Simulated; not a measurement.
# Hg2Pd2Eu, LDA: a self-consistent calculation at fixed positions

Program: an electronic-structure code (development build), plane waves with its own PAW datasets. The cell is a known structure type with other elements put in, then strained and with its atoms displaced. It was generated, and needn't be a real material.

## Input

Lengths are in Å, energies in eV and positions fractional. Keys for the starting density, mixing and convergence are left out.

```yaml
crystal:
  lattice:
    - [-0.00294, 4.296662, -0.000919]
    - [4.295239, -0.00294, 0.001666]
    - [2.144121, 2.14798, -5.227349]
  atoms:
    - { symbol: Hg, position: [0.791058, 0.264419, 0.481703] }
    - { symbol: Hg, position: [0.269031, 0.758828, 0.489912] }
    - { symbol: Pd, position: [0.351303, 0.353344, 0.268644] }
    - { symbol: Pd, position: [0.616246, 0.604857, 0.756244] }
    - { symbol: Eu, position: [0.988366, 0.95598, 0.023813] }
kpoints:
  mp_grid: { grid: [5, 5, 4], shift: [0.5, 0.5, 0.0] }
magnetization:
  spin_polarized: false
scf:
  occupations: { method: fermi_dirac }
  lower_state_search: "off"
hamiltonian:
  pseudopotentials: { kind: paw }
  xc: lda
basis:
  ecutwfc: 420
```

## Result

- Free energy: -49293.6720 eV per cell, -9858.7344 eV per atom (its zero depends on the PAW datasets)
- Energy extrapolated to zero smearing: -49293.2086 eV per cell
- Valence electrons: 93
- k-points at the start of the run: 51
- Spin: not polarised

Electrons near each atom are the smooth valence density's integral over a sphere (radii in Å: Hg 1.40, Pd 1.40, Eu 1.40). The spheres may overlap, only waves up to 11 Å⁻¹ are summed, and the values aren't ionic charges.

| Atom | Electrons |
|---|---|
| Hg 1 | 19.14 |
| Hg 2 | 19.07 |
| Pd 3 | 17.93 |
| Pd 4 | 17.55 |
| Eu 5 | 14.70 |

Long-wave Fourier components of the smooth valence density, as its integral over the cell times exp(-iG·r), in electrons:

| h k l | d, Å | Re | Im |
|---|---|---|---|
| 0 0 1 | 5.228 | -21.3 | -4.95 |
| 1 0 1 | 3.975 | -9.38 | -1.27 |
| 0 1 0 | 3.974 | -8.62 | 0.72 |
| 1 0 0 | 3.974 | -4.84 | -1.43 |
| 0 1 1 | 3.972 | -7.52 | 0.47 |
| 1 -1 0 | 3.040 | 8.00 | 0.26 |
| 1 1 1 | 3.036 | 7.96 | 9.90 |
| 0 1 -1 | 2.707 | 24.3 | 6.73 |
| 1 0 2 | 2.707 | 24.4 | -2.82 |
| 1 0 -1 | 2.706 | 22.5 | 5.47 |
| 0 1 2 | 2.705 | 25.6 | -0.54 |
| 1 -1 1 | 2.629 | 30.0 | -3.52 |
| 1 -1 -1 | 2.627 | 28.2 | -5.01 |
| 1 1 0 | 2.625 | 28.0 | -3.04 |

This state isn't known to be the ground state.
